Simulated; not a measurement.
# PdSr2O3, a composed functional: a self-consistent calculation at fixed positions

Program: an electronic-structure code (development build), plane waves with its own PAW datasets. The cell matches entry 2242784 of the Crystallography Open Database, at 0.983 times its volume per atom.

## Input

Lengths are in Å, energies in eV and positions fractional. Keys for the starting density, mixing and convergence are left out.

```yaml
crystal:
  lattice:
    - [0.0, 3.959589, 0.0]
    - [3.514133, 0.0, 0.0]
    - [1.757066, 1.979794, -6.384243]
  atoms:
    - { symbol: Pd, position: [0.5, 0.0, 0.0] }
    - { symbol: Sr, position: [0.14752, 0.64752, 0.70496] }
    - { symbol: Sr, position: [0.85248, 0.35248, 0.29504] }
    - { symbol: O, position: [0.34021, 0.84021, 0.31958] }
    - { symbol: O, position: [0.65979, 0.15979, 0.68042] }
    - { symbol: O, position: [0.0, 0.0, 0.0] }
kpoints:
  mp_grid: { grid: [3, 3, 2], shift: [0, 0, 0] }
magnetization:
  spin_polarized: false
scf:
  occupations: { method: fermi_dirac }
hamiltonian:
  pseudopotentials: { kind: paw }
  xc:
    exchange: pbe
    correlation: pbe
    exx: { coeff: 0.177, omega: 0.119 }
basis:
  ecutwfc: 420
```

## Result

The hybrid ran on the mesh above. Its free energy and density were then corrected to a 5×5×3 mesh, by adding the change that a PBE run showed between the two meshes.

- Free energy: -15773.5477 eV per cell, -2628.9246 eV per atom (its zero depends on the PAW datasets)
- Valence electrons: 56
- k-points at the start of the run: 10
- Spin: not polarised

Electrons near each atom are the smooth valence density's integral over a sphere (radii in Å: Pd 1.40, Sr 1.40, O 0.95). The spheres may overlap, only waves up to 11 Å⁻¹ are summed, and the values aren't ionic charges.

| Atom | Electrons |
|---|---|
| Pd 1 | 17.72 |
| Sr 2 | 8.12 |
| Sr 3 | 8.12 |
| O 4 | 5.67 |
| O 5 | 5.67 |
| O 6 | 5.77 |

Long-wave Fourier components of the smooth valence density, as its integral over the cell times exp(-iG·r), in electrons:

| h k l | d, Å | Re | Im |
|---|---|---|---|
| 0 0 1 | 6.384 | 12.5 | 0.00 |
| 1 0 1 | 3.782 | -6.78 | 0.00 |
| 1 0 0 | 3.782 | -6.78 | 0.00 |
| 0 1 0 | 3.388 | 16.2 | 0.00 |
| 0 1 1 | 3.388 | 16.2 | 0.00 |
| 0 0 2 | 3.192 | 2.25 | 0.00 |
| 1 0 2 | 2.899 | -6.37 | 0.00 |
| 1 0 -1 | 2.899 | -6.37 | 0.00 |
| 0 1 2 | 2.710 | 14.0 | 0.00 |
| 0 1 -1 | 2.710 | 14.0 | 0.00 |
| 1 1 1 | 2.628 | -22.2 | 0.00 |
| 1 -1 0 | 2.628 | -22.2 | 0.00 |
| 1 1 2 | 2.430 | -0.42 | 0.00 |
| 1 1 0 | 2.430 | -0.42 | 0.00 |

This state isn't known to be the ground state.
